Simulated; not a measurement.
# CmAs, r2SCAN +U with spin-orbit coupling: a self-consistent calculation at fixed positions

Program: an electronic-structure code (development build), plane waves with its own PAW datasets. The cell matches entry 1008976 of the Crystallography Open Database, at 0.986 times its volume per atom.

## Input

Lengths are in Å, energies in eV and positions fractional. Keys for the starting density, mixing and convergence are left out.

```yaml
crystal:
  lattice:
    - [0.0, 2.936434, 2.936434]
    - [2.936434, 0.0, 2.936434]
    - [2.936434, 2.936434, 0.0]
  atoms:
    - { symbol: Cm, position: [0.5, 0.5, 0.5], spin: 7, spin_axis: [0.70711, 0.70711, 0.0] }
    - { symbol: As, position: [0.0, 0.0, 0.0] }
kpoints:
  mp_grid: { grid: [5, 5, 5], shift: [0.0, 0.0, 0.0] }
magnetization:
  noncollinear: true
  spin_orbit: true
scf:
  occupations: { method: fermi_dirac, width: 0.0469 }
hamiltonian:
  pseudopotentials: { kind: paw_fr }
  xc: r2scan
  hubbard:
    projectors: all-electron-ortho-atomic
    sites: [{ species: Cm, l: f, u_eff: 3.55 }]
basis:
  ecutwfc: 500
```

## Result

- Free energy: -21039.0367 eV per cell, -10519.5184 eV per atom (its zero depends on the PAW datasets)
- Energy extrapolated to zero smearing: -21039.0350 eV per cell
- Valence electrons: 33
- k-points at the start of the run: 27
- Spin: spinor wavefunctions
- Total spin moment of the cell: about (4.8, 4.8, 0.0) μB

Electrons near each atom are the smooth valence density's integral over a sphere (radii in Å: Cm 1.40, As 1.40). The spheres may overlap, only waves up to 11 Å⁻¹ are summed, and the values aren't ionic charges. The spin moments are the program's own, under a smooth weight round each atom that overlaps its neighbours', so an atom can show some of a neighbour's spin and they needn't add up to the total.

| Atom | Electrons | Spin moment (x, y, z), μB |
|---|---|---|
| Cm 1 | 15.31 | 4.33, 4.33, 0.00 |
| As 2 | 14.36 | -0.06, -0.06, 0.00 |

Eigenvalues of the Hubbard occupation matrices (spin and orbital together):

- Cm 1 5f: 0.00 0.01 0.01 0.01 0.02 0.02 0.02 0.99 0.99 0.99 1.00 1.00 1.00 1.00

Long-wave Fourier components of the smooth valence density, as its integral over the cell times exp(-iG·r), in electrons:

| h k l | d, Å | Re | Im |
|---|---|---|---|
| 0 0 1 | 3.391 | 0.29 | 0.00 |
| 0 1 0 | 3.391 | 0.29 | 0.00 |
| 1 0 0 | 3.391 | 0.29 | 0.00 |
| 1 1 1 | 3.391 | 0.29 | 0.00 |
| 0 1 1 | 2.936 | 19.3 | 0.00 |
| 1 0 1 | 2.936 | 19.3 | 0.00 |
| 1 1 0 | 2.936 | 19.3 | 0.00 |
| 0 1 -1 | 2.076 | 13.2 | 0.00 |
| 1 0 -1 | 2.076 | 13.2 | 0.00 |
| 1 1 2 | 2.076 | 13.2 | 0.00 |
| 1 2 1 | 2.076 | 13.2 | 0.00 |
| 1 -1 0 | 2.076 | 13.2 | 0.00 |
| 2 1 1 | 2.076 | 13.2 | 0.00 |
| 0 1 2 | 1.771 | 1.88 | 0.00 |

This state isn't known to be the ground state. An open f shell has many self-consistent states, and a run often ends in a higher one.
